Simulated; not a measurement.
# Co4N8C4, r2SCAN: a self-consistent calculation at fixed positions

Program: an electronic-structure code (development build), plane waves with its own PAW datasets. The cell is a slab in vacuum. It was generated, and needn't be a real material.

## Input

Lengths are in Å, energies in eV and positions fractional. Keys for the starting density, mixing and convergence are left out.

```yaml
crystal:
  lattice:
    - [3.31159, 0.0, 0.0]
    - [0.043918, -9.706247, 0.0]
    - [0.0, 0.0, 16.473174]
  atoms:
    - { symbol: Co, position: [0.28273, 0.51444, 0.096951] }
    - { symbol: Co, position: [0.760013, 0.522066, 0.261641] }
    - { symbol: Co, position: [0.235113, 0.018574, 0.092581] }
    - { symbol: Co, position: [0.746228, 0.022607, 0.264902] }
    - { symbol: "N", position: [0.753301, 0.399359, 0.033407] }
    - { symbol: "N", position: [0.285134, 0.4156, 0.209646] }
    - { symbol: "N", position: [0.749301, 0.892813, 0.153384] }
    - { symbol: "N", position: [0.21786, 0.925247, 0.326209] }
    - { symbol: "N", position: [0.755798, 0.118236, 0.02786] }
    - { symbol: "N", position: [0.255818, 0.146575, 0.204692] }
    - { symbol: "N", position: [0.748492, 0.639046, 0.135476] }
    - { symbol: "N", position: [0.260408, 0.662606, 0.322251] }
    - { symbol: C, position: [0.738601, 0.263298, 0.026581] }
    - { symbol: C, position: [0.238076, 0.273751, 0.192826] }
    - { symbol: C, position: [0.767946, 0.767704, 0.144082] }
    - { symbol: C, position: [0.246932, 0.794348, 0.319623] }
kpoints:
  mp_grid: { grid: [5, 2, 1], shift: [0.0, 0.0, 0.0] }
magnetization:
  spin_polarized: false
scf:
  occupations: { method: fermi_dirac }
  lower_state_search: "off"
hamiltonian:
  pseudopotentials: { kind: paw }
  xc: r2scan
basis:
  ecutwfc: 500
```

## Result

- Free energy: -24598.1615 eV per cell, -1537.3851 eV per atom (its zero depends on the PAW datasets)
- Energy extrapolated to zero smearing: -24598.0234 eV per cell
- Valence electrons: 124
- k-points at the start of the run: 6
- Spin: not polarised

Electrons near each atom are the smooth valence density's integral over a sphere (radii in Å: Co 1.39, N 1.02, C 1.06). The spheres may overlap, only waves up to 11 Å⁻¹ are summed, and the values aren't ionic charges.

| Atom | Electrons |
|---|---|
| Co 1 | 16.32 |
| Co 2 | 16.11 |
| Co 3 | 16.13 |
| Co 4 | 16.18 |
| N 5 | 5.02 |
| N 6 | 4.99 |
| N 7 | 5.29 |
| N 8 | 5.16 |
| N 9 | 4.89 |
| N 10 | 5.22 |
| N 11 | 5.24 |
| N 12 | 5.09 |
| C 13 | 4.35 |
| C 14 | 4.60 |
| C 15 | 5.11 |
| C 16 | 4.86 |

Long-wave Fourier components of the smooth valence density, as the integral over the cell of the density times exp(-iG·r), in electrons:

| h k l | d, Å | Re | Im |
|---|---|---|---|
| 0 0 1 | 16.473 | 44.9 | -91.1 |
| 0 1 0 | 9.706 | 1.42 | 0.05 |
| 0 1 1 | 8.363 | 3.45 | -12.0 |
| 0 1 -1 | 8.363 | -7.60 | -9.72 |
| 0 0 2 | 8.237 | -29.6 | -38.8 |
| 0 1 2 | 6.280 | -7.27 | -5.64 |
| 0 1 -2 | 6.280 | 6.27 | -12.8 |
| 0 0 3 | 5.491 | 2.84 | -1.49 |
| 0 2 0 | 4.853 | 49.6 | -11.7 |
| 0 1 3 | 4.779 | 6.38 | -0.68 |
| 0 1 -3 | 4.779 | 1.51 | -0.16 |
| 0 2 1 | 4.655 | 9.42 | -43.0 |
| 0 2 -1 | 4.655 | 27.4 | 33.9 |
| 0 2 2 | 4.181 | -19.1 | -14.8 |

This state isn't known to be the ground state. Spin polarisation was switched off, and a magnetic state may lie much lower.
